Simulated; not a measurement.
# Mo2Ta2N2, B3LYP: a self-consistent calculation at fixed positions

Program: an electronic-structure code (development build), plane waves with its own PAW datasets. The cell matches entry 1525430 of the Crystallography Open Database, at 1.032 times its volume per atom.

## Input

Lengths are in Å, energies in eV and positions fractional. Keys for the starting density, mixing and convergence are left out.

```yaml
crystal:
  lattice:
    - [3.11374285, 0.0, 0.0]
    - [0.0, 3.11374285, 0.0]
    - [0.0, 0.0, 7.88289328]
  atoms:
    - { symbol: Mo, position: [0.0, 0.5, 0.9], spin: 2.0 }
    - { symbol: Mo, position: [0.5, 0.0, 0.1], spin: -2.0 }
    - { symbol: Ta, position: [0.0, 0.5, 0.335], spin: 0.0 }
    - { symbol: Ta, position: [0.5, 0.0, 0.665], spin: 0.0 }
    - { symbol: "N", position: [0.0, 0.5, 0.617], spin: 0.0 }
    - { symbol: "N", position: [0.5, 0.0, 0.383], spin: 0.0 }
kpoints:
  mp_grid: { grid: [6, 6, 3], shift: [0, 0, 0] }
magnetization:
  spin_polarized: true
scf:
  occupations: { method: gaussian, width: 0.2186 }
hamiltonian:
  pseudopotentials: { kind: paw }
  xc: b3lyp
basis:
  ecutwfc: 420
```

## Result

- Free energy: -30598.8500 eV per cell, -5099.8083 eV per atom (its zero depends on the PAW datasets)
- Energy extrapolated to zero smearing: -30598.8436 eV per cell
- Valence electrons: 64
- k-points at the start of the run: 20
- Spin: collinear
- Total spin moment of the cell: about 0.0 μB

Electrons near each atom are the smooth valence density's integral over a sphere (radii in Å: Mo 1.40, Ta 1.40, N 1.02). The spheres may overlap, only waves up to 11 Å⁻¹ are summed, and the values aren't ionic charges. The spin moments are the program's own, from other spheres that don't overlap.

| Atom | Electrons | Spin moment, μB |
|---|---|---|
| Mo 1 | 12.90 | -0.01 |
| Mo 2 | 12.90 | 0.01 |
| Ta 3 | 11.38 | 0.00 |
| Ta 4 | 11.38 | 0.00 |
| N 5 | 5.11 | 0.00 |
| N 6 | 5.11 | 0.00 |

Long-wave Fourier components of the smooth valence density, as its integral over the cell times exp(-iG·r), in electrons:

| h k l | d, Å | Re | Im |
|---|---|---|---|
| 0 0 1 | 7.883 | 1.89 | 0.00 |
| 0 0 2 | 3.941 | -1.33 | 0.00 |
| 0 1 1 | 2.896 | 0.00 | -2.35 |
| 0 1 -1 | 2.896 | 0.00 | 2.35 |
| 1 0 1 | 2.896 | 0.00 | 2.35 |
| 1 0 -1 | 2.896 | 0.00 | -2.35 |
| 0 0 3 | 2.628 | 10.2 | 0.00 |
| 0 1 2 | 2.443 | 0.00 | -14.3 |
| 0 1 -2 | 2.443 | 0.00 | 14.3 |
| 1 0 2 | 2.443 | 0.00 | 14.3 |
| 1 0 -2 | 2.443 | 0.00 | -14.3 |
| 1 1 0 | 2.202 | -23.4 | 0.00 |
| 1 -1 0 | 2.202 | -23.4 | 0.00 |
| 1 1 1 | 2.121 | -0.28 | 0.00 |

This state isn't known to be the ground state.
